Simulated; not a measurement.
# LiRu2Si2, r2SCAN: a self-consistent calculation at fixed positions

Program: an electronic-structure code (development build), plane waves with its own PAW datasets. The cell is a known structure type with other elements put in, at an estimated volume. It was generated, and needn't be a real material.

## Input

Lengths are in Å, energies in eV and positions fractional. Keys for the starting density, mixing and convergence are left out.

```yaml
crystal:
  lattice:
    - [0.0, 3.77079, 0.0]
    - [3.77079, 0.0, 0.0]
    - [1.885395, 1.885395, -4.566047]
  atoms:
    - { symbol: Li, position: [0.0, 0.0, 0.0] }
    - { symbol: Ru, position: [0.75, 0.25, 0.5] }
    - { symbol: Ru, position: [0.25, 0.75, 0.5] }
    - { symbol: Si, position: [0.37939, 0.37939, 0.24122] }
    - { symbol: Si, position: [0.62061, 0.62061, 0.75878] }
kpoints:
  mp_grid: { grid: [5, 5, 4], shift: [0.5, 0.5, 0.0] }
magnetization:
  spin_polarized: false
scf:
  occupations: { method: fermi_dirac }
  lower_state_search: "off"
hamiltonian:
  pseudopotentials: { kind: paw }
  xc: r2scan
basis:
  ecutwfc: 500
```

## Result

- Free energy: -13265.3862 eV per cell, -2653.0772 eV per atom (its zero depends on the PAW datasets)
- Energy extrapolated to zero smearing: -13265.3504 eV per cell
- Valence electrons: 43
- k-points at the start of the run: 33
- Spin: not polarised

Electrons near each atom are the smooth valence density's integral over a sphere (radii in Å: Li 1.40, Ru 1.40, Si 1.40). The spheres may overlap, only waves up to 11 Å⁻¹ are summed, and the values aren't ionic charges.

| Atom | Electrons |
|---|---|
| Li 1 | 2.82 |
| Ru 2 | 16.02 |
| Ru 3 | 16.02 |
| Si 4 | 4.77 |
| Si 5 | 4.77 |

Long-wave Fourier components of the smooth valence density, as its integral over the cell times exp(-iG·r), in electrons:

| h k l | d, Å | Re | Im |
|---|---|---|---|
| 0 0 1 | 4.566 | -23.0 | 0.00 |
| 0 1 0 | 3.485 | -0.30 | 0.00 |
| 0 1 1 | 3.485 | -0.30 | 0.00 |
| 1 0 0 | 3.485 | -0.30 | 0.00 |
| 1 0 1 | 3.485 | -0.30 | 0.00 |
| 1 1 1 | 2.666 | -14.0 | 0.00 |
| 1 -1 0 | 2.666 | -14.0 | 0.00 |
| 0 1 2 | 2.369 | 2.26 | 0.00 |
| 0 1 -1 | 2.369 | 2.26 | 0.00 |
| 1 0 2 | 2.369 | 2.26 | 0.00 |
| 1 0 -1 | 2.369 | 2.26 | 0.00 |
| 1 1 0 | 2.303 | 15.9 | 0.00 |
| 1 1 2 | 2.303 | 15.9 | 0.00 |
| 1 -1 1 | 2.303 | 15.9 | 0.00 |

This state isn't known to be the ground state.
